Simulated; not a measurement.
# Pt, r2SCAN: a self-consistent calculation at fixed positions

Program: an electronic-structure code (development build), plane waves with its own PAW datasets. The system is an isolated atom, molecule or cluster in a periodic box.

## Input

Lengths are in Å, energies in eV and positions fractional. Keys for the starting density, mixing and convergence are left out.

```yaml
crystal:
  lattice:
    - [10.012308, 0.0, 0.0]
    - [0.0, 10.088722, 0.0]
    - [0.0, 0.0, 10.465976]
  atoms:
    - { symbol: Pt, position: [0.5, 0.5, 0.5], spin: 2.0 }
kpoints:
  mp_grid: { grid: [1, 1, 1], shift: [0.0, 0.0, 0.0] }
magnetization:
  spin_polarized: true
scf:
  occupations: { method: fermi_dirac }
hamiltonian:
  pseudopotentials: { kind: paw }
  xc: r2scan
basis:
  ecutwfc: 500
```

## Result

- Free energy: -12531.1160 eV per cell, -12531.1160 eV per atom (its zero depends on the PAW datasets)
- Energy extrapolated to zero smearing: -12531.0973 eV per cell
- Valence electrons: 18
- k-points at the start of the run: 1 (the crystal's symmetry wasn't imposed)
- Spin: collinear
- Total spin moment of the cell: about 2.0 μB

Electrons near each atom are the smooth valence density's integral over a sphere (radii in Å: Pt 1.40). The spheres may overlap, only waves up to 11 Å⁻¹ are summed, and the values aren't ionic charges. The spin moments are the program's own, from other spheres that don't overlap.

| Atom | Electrons | Spin moment, μB |
|---|---|---|
| Pt 1 | 16.46 | 2.00 |

Long-wave Fourier components of the smooth valence density, as its integral over the cell times exp(-iG·r), in electrons:

| h k l | d, Å | Re | Im |
|---|---|---|---|
| 0 0 1 | 10.466 | -17.2 | 0.00 |
| 0 1 0 | 10.089 | -17.1 | 0.00 |
| 1 0 0 | 10.012 | -17.1 | 0.00 |
| 0 1 1 | 7.263 | 16.3 | 0.00 |
| 0 1 -1 | 7.263 | 16.4 | 0.00 |
| 1 0 1 | 7.235 | 16.3 | 0.00 |
| 1 0 -1 | 7.235 | 16.4 | 0.00 |
| 1 1 0 | 7.107 | 16.2 | 0.00 |
| 1 -1 0 | 7.107 | 16.3 | 0.00 |
| 1 1 1 | 5.879 | -15.4 | 0.00 |
| 1 1 -1 | 5.879 | -15.6 | 0.00 |
| 1 -1 1 | 5.879 | -15.7 | 0.00 |
| 1 -1 -1 | 5.879 | -15.7 | 0.00 |
| 0 0 2 | 5.233 | 15.1 | 0.00 |

This state isn't known to be the ground state.
